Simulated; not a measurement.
# VNi3, RPBE: a self-consistent calculation at fixed positions

Program: an electronic-structure code (development build), plane waves with its own PAW datasets. The cell is a known structure type with other elements put in, at an estimated volume. It was generated, and needn't be a real material.

## Input

Lengths are in Å, energies in eV and positions fractional. Keys for the starting density, mixing and convergence are left out.

```yaml
crystal:
  lattice:
    - [0.0, 3.511508, 0.0]
    - [3.511508, 0.0, 0.0]
    - [1.755754, 1.755754, -3.59396]
  atoms:
    - { symbol: V, position: [0.0, 0.0, 0.0] }
    - { symbol: Ni, position: [0.5, 0.5, 0.0] }
    - { symbol: Ni, position: [0.75, 0.25, 0.5] }
    - { symbol: Ni, position: [0.25, 0.75, 0.5] }
kpoints:
  mp_grid: { grid: [6, 6, 5], shift: [0.0, 0.0, 0.0] }
magnetization:
  spin_polarized: false
scf:
  occupations: { method: fermi_dirac, width: 0.1141 }
  lower_state_search: "off"
hamiltonian:
  pseudopotentials: { kind: paw }
  xc: rpbe
basis:
  ecutwfc: 420
```

## Result

- Free energy: -20451.9886 eV per cell, -5112.9971 eV per atom (its zero depends on the PAW datasets)
- Energy extrapolated to zero smearing: -20451.9214 eV per cell
- Valence electrons: 67
- k-points at the start of the run: 55
- Spin: not polarised

Electrons near each atom are the smooth valence density's integral over a sphere (radii in Å: V 1.40, Ni 1.38). The spheres may overlap, only waves up to 11 Å⁻¹ are summed, and the values aren't ionic charges.

| Atom | Electrons |
|---|---|
| V 1 | 12.58 |
| Ni 2 | 18.14 |
| Ni 3 | 18.09 |
| Ni 4 | 18.09 |

Long-wave Fourier components of the smooth valence density, as its integral over the cell times exp(-iG·r), in electrons:

| h k l | d, Å | Re | Im |
|---|---|---|---|
| 0 0 1 | 3.594 | -5.35 | 0.00 |
| 0 1 0 | 3.155 | -5.32 | 0.00 |
| 0 1 1 | 3.155 | -5.32 | 0.00 |
| 1 0 0 | 3.155 | -5.32 | 0.00 |
| 1 0 1 | 3.155 | -5.32 | 0.00 |
| 1 1 1 | 2.483 | -5.15 | 0.00 |
| 1 -1 0 | 2.483 | -5.15 | 0.00 |
| 1 1 0 | 2.043 | 37.6 | 0.00 |
| 1 1 2 | 2.043 | 37.6 | 0.00 |
| 1 -1 1 | 2.043 | 37.6 | 0.00 |
| 1 -1 -1 | 2.043 | 37.6 | 0.00 |
| 0 1 2 | 1.979 | -4.77 | 0.00 |
| 0 1 -1 | 1.979 | -4.77 | 0.00 |
| 1 0 2 | 1.979 | -4.77 | 0.00 |

This state isn't known to be the ground state.
